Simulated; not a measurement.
# OsO3H3, a composed functional: a self-consistent calculation at fixed positions

Program: an electronic-structure code (development build), plane waves with its own PAW datasets. The system is an isolated atom, molecule or cluster in a periodic box.

## Input

Lengths are in Å, energies in eV and positions fractional. Keys for the starting density, mixing and convergence are left out.

```yaml
crystal:
  lattice:
    - [12.982134, 0.0, 0.0]
    - [0.0, 12.982134, 0.0]
    - [0.0, 0.0, 12.982134]
  atoms:
    - { symbol: Os, position: [0.5, 0.5, 0.5], spin: 2 }
    - { symbol: O, position: [0.654647837, 0.5, 0.563531932] }
    - { symbol: H, position: [0.658102159, 0.5, 0.638233679] }
    - { symbol: O, position: [0.422676081, 0.633928956, 0.563531932] }
    - { symbol: H, position: [0.420948921, 0.636920486, 0.638233679] }
    - { symbol: O, position: [0.422676081, 0.366071044, 0.563531932] }
    - { symbol: H, position: [0.420948921, 0.363079514, 0.638233679] }
kpoints:
  mp_grid: { grid: [1, 1, 1], shift: [0.0, 0.0, 0.0] }
magnetization:
  spin_polarized: true
scf:
  occupations: { method: fermi_dirac }
hamiltonian:
  pseudopotentials: { kind: paw }
  xc: { exchange: r2scan, correlation: pbe }
total_charge: 1
basis:
  ecutwfc: 500
```

## Result

- Free energy: -13133.8647 eV per cell, -1876.2664 eV per atom (its zero depends on the PAW datasets)
- Energy extrapolated to zero smearing: -13133.8642 eV per cell
- Valence electrons: 36
- k-points at the start of the run: 1
- Spin: collinear
- Total spin moment of the cell: about 2.0 μB

Electrons near each atom are the smooth valence density's integral over a sphere (radii in Å: Os 1.40, O 0.95, H 0.66). The spheres may overlap, only waves up to 11 Å⁻¹ are summed, and the values aren't ionic charges. The spin moments are the program's own, from other spheres that don't overlap.

| Atom | Electrons | Spin moment, μB |
|---|---|---|
| Os 1 | 14.01 | 1.28 |
| O 2 | 5.67 | 0.02 |
| H 3 | 1.03 | 0.00 |
| O 4 | 5.67 | 0.02 |
| H 5 | 1.03 | 0.00 |
| O 6 | 5.67 | 0.02 |
| H 7 | 1.03 | 0.00 |

Long-wave Fourier components of the smooth valence density, as its integral over the cell times exp(-iG·r), in electrons:

| h k l | d, Å | Re | Im |
|---|---|---|---|
| 0 0 1 | 12.982 | -33.0 | 8.84 |
| 0 1 0 | 12.982 | -30.6 | 0.00 |
| 1 0 0 | 12.982 | -30.6 | -0.74 |
| 0 1 1 | 9.180 | 28.2 | -6.77 |
| 0 1 -1 | 9.180 | 28.2 | 6.77 |
| 1 0 1 | 9.180 | 28.5 | -6.12 |
| 1 0 -1 | 9.180 | 27.9 | 7.42 |
| 1 1 0 | 9.180 | 25.8 | -1.36 |
| 1 -1 0 | 9.180 | 25.8 | -1.36 |
| 1 1 1 | 7.495 | -23.4 | 6.18 |
| 1 1 -1 | 7.495 | -24.6 | -3.78 |
| 1 -1 1 | 7.495 | -23.4 | 6.18 |
| 1 -1 -1 | 7.495 | -24.6 | -3.78 |
| 0 0 2 | 6.491 | 25.4 | -14.7 |

This state isn't known to be the ground state.
